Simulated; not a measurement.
# Eu2Ge2S8Li4, PBE: a self-consistent calculation at fixed positions

Program: an electronic-structure code (development build), plane waves with its own PAW datasets. The cell is strained, with displaced atoms. It was generated, and needn't be a real material.

## Input

Lengths are in Å, energies in eV and positions fractional. Keys for the starting density, mixing and convergence are left out.

```yaml
crystal:
  lattice:
    - [0.128134, 6.675801, 7.738489]
    - [3.32189, -3.144514, 3.75927]
    - [3.368744, 3.232008, -3.72471]
  atoms:
    - { symbol: Eu, position: [0.998327, 0.967078, 0.999764] }
    - { symbol: Eu, position: [0.494083, 0.505989, 0.522507] }
    - { symbol: Ge, position: [0.250924, 0.23234, 0.7236] }
    - { symbol: Ge, position: [0.754978, 0.745582, 0.264774] }
    - { symbol: S, position: [0.234721, 0.200792, 0.370825] }
    - { symbol: S, position: [0.736031, 0.743321, 0.899725] }
    - { symbol: S, position: [0.272527, 0.891912, 0.720763] }
    - { symbol: S, position: [0.765401, 0.391893, 0.234679] }
    - { symbol: S, position: [0.429938, 0.422921, 0.954075] }
    - { symbol: S, position: [0.930846, 0.894931, 0.482078] }
    - { symbol: S, position: [0.062028, 0.451257, 0.944768] }
    - { symbol: S, position: [0.565115, 0.970648, 0.431822] }
    - { symbol: Li, position: [0.377517, 0.869936, 0.133798] }
    - { symbol: Li, position: [0.866908, 0.366869, 0.618927] }
    - { symbol: Li, position: [0.121905, 0.632206, 0.377067] }
    - { symbol: Li, position: [0.624886, 0.120358, 0.867762] }
kpoints:
  mp_grid: { grid: [2, 4, 3], shift: [0.5, 0.0, 0.5] }
magnetization:
  spin_polarized: false
scf:
  occupations: { method: fermi_dirac }
  lower_state_search: "off"
hamiltonian:
  pseudopotentials: { kind: paw }
  xc: pbe
basis:
  ecutwfc: 420
```

## Result

- Free energy: -34162.0657 eV per cell, -2135.1291 eV per atom (its zero depends on the PAW datasets)
- Energy extrapolated to zero smearing: -34161.1147 eV per cell
- Valence electrons: 122
- k-points at the start of the run: 12
- Spin: not polarised

Electrons near each atom are the smooth valence density's integral over a sphere (radii in Å: Eu 1.40, Ge 1.40, S 1.32, Li 1.40). The spheres may overlap, only waves up to 11 Å⁻¹ are summed, and the values aren't ionic charges.

| Atom | Electrons |
|---|---|
| Eu 1 | 14.69 |
| Eu 2 | 14.69 |
| Ge 3 | 13.74 |
| Ge 4 | 13.70 |
| S 5 | 5.56 |
| S 6 | 5.45 |
| S 7 | 5.62 |
| S 8 | 5.57 |
| S 9 | 5.36 |
| S 10 | 5.44 |
| S 11 | 5.33 |
| S 12 | 5.37 |
| Li 13 | 2.83 |
| Li 14 | 2.67 |
| Li 15 | 2.83 |
| Li 16 | 2.81 |

Long-wave Fourier components of the smooth valence density, as its integral over the cell times exp(-iG·r), in electrons:

| h k l | d, Å | Re | Im |
|---|---|---|---|
| 1 0 0 | 10.098 | 0.09 | -0.15 |
| 0 0 1 | 5.544 | -3.05 | 1.57 |
| 0 1 0 | 5.476 | 1.79 | 3.89 |
| 2 0 0 | 5.049 | -2.67 | 3.08 |
| 1 1 0 | 5.047 | -5.14 | 0.69 |
| 1 0 -1 | 4.999 | -2.77 | 4.86 |
| 0 1 -1 | 4.858 | -5.64 | 1.29 |
| 1 0 1 | 4.731 | 43.9 | -0.05 |
| 1 1 -1 | 4.665 | 2.12 | 0.05 |
| 1 -1 0 | 4.609 | 43.2 | -6.27 |
| 1 -1 1 | 4.138 | -2.24 | 1.40 |
| 2 1 0 | 3.929 | -3.63 | 1.85 |
| 2 0 -1 | 3.860 | 3.55 | -3.34 |
| 2 1 -1 | 3.803 | 24.2 | 3.43 |

This state isn't known to be the ground state.
